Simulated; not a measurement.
# Hg2Na6, PBEsol: a self-consistent calculation at fixed positions

Program: an electronic-structure code (development build), plane waves with its own PAW datasets. The cell is a known structure type with other elements put in, at an estimated volume. It was generated, and needn't be a real material.

## Input

Lengths are in Å, energies in eV and positions fractional. Keys for the starting density, mixing and convergence are left out.

```yaml
crystal:
  lattice:
    - [2.601503, 4.505931, 0.0]
    - [-2.601503, 4.505931, 0.0]
    - [0.0, 0.0, 9.207585]
  atoms:
    - { symbol: Hg, position: [0.3333, 0.3334, 0.25] }
    - { symbol: Hg, position: [0.6666, 0.6667, 0.75] }
    - { symbol: Na, position: [0.0, 0.0, 0.25] }
    - { symbol: Na, position: [0.0, 0.0, 0.75] }
    - { symbol: Na, position: [0.3333, 0.3334, 0.583] }
    - { symbol: Na, position: [0.6666, 0.6667, 0.083] }
    - { symbol: Na, position: [0.3333, 0.3334, 0.917] }
    - { symbol: Na, position: [0.6667, 0.6667, 0.417] }
kpoints:
  mp_grid: { grid: [4, 4, 2], shift: [0.0, 0.0, 0.0] }
magnetization:
  spin_polarized: false
scf:
  occupations: { method: fermi_dirac }
  lower_state_search: "off"
hamiltonian:
  pseudopotentials: { kind: paw }
  xc: pbesol
basis:
  ecutwfc: 420
```

## Result

- Free energy: -36192.2673 eV per cell, -4524.0334 eV per atom (its zero depends on the PAW datasets)
- Energy extrapolated to zero smearing: -36192.2290 eV per cell
- Valence electrons: 94
- k-points at the start of the run: 20
- Spin: not polarised

Electrons near each atom are the smooth valence density's integral over a sphere (radii in Å: Hg 1.40, Na 1.40). The spheres may overlap, only waves up to 11 Å⁻¹ are summed, and the values aren't ionic charges.

| Atom | Electrons |
|---|---|
| Hg 1 | 18.59 |
| Hg 2 | 18.59 |
| Na 3 | 8.33 |
| Na 4 | 8.33 |
| Na 5 | 8.30 |
| Na 6 | 8.30 |
| Na 7 | 8.30 |
| Na 8 | 8.30 |

Long-wave Fourier components of the smooth valence density, as its integral over the cell times exp(-iG·r), in electrons:

| h k l | d, Å | Re | Im |
|---|---|---|---|
| 0 0 2 | 4.604 | -32.3 | 0.00 |
| 0 1 0 | 4.506 | -16.0 | 0.01 |
| 1 0 0 | 4.506 | -16.0 | -0.01 |
| 1 1 0 | 4.506 | -16.0 | 0.00 |
| 0 1 1 | 4.047 | -13.7 | 0.00 |
| 0 1 -1 | 4.047 | 13.7 | 0.00 |
| 1 0 1 | 4.047 | -13.7 | -0.01 |
| 1 0 -1 | 4.047 | 13.7 | 0.00 |
| 1 1 1 | 4.047 | 13.7 | 0.00 |
| 1 1 -1 | 4.047 | -13.7 | 0.00 |
| 0 1 2 | 3.220 | -7.29 | 0.00 |
| 0 1 -2 | 3.220 | -7.29 | 0.00 |
| 1 0 2 | 3.220 | -7.29 | 0.01 |
| 1 0 -2 | 3.220 | -7.28 | 0.00 |

This state isn't known to be the ground state.
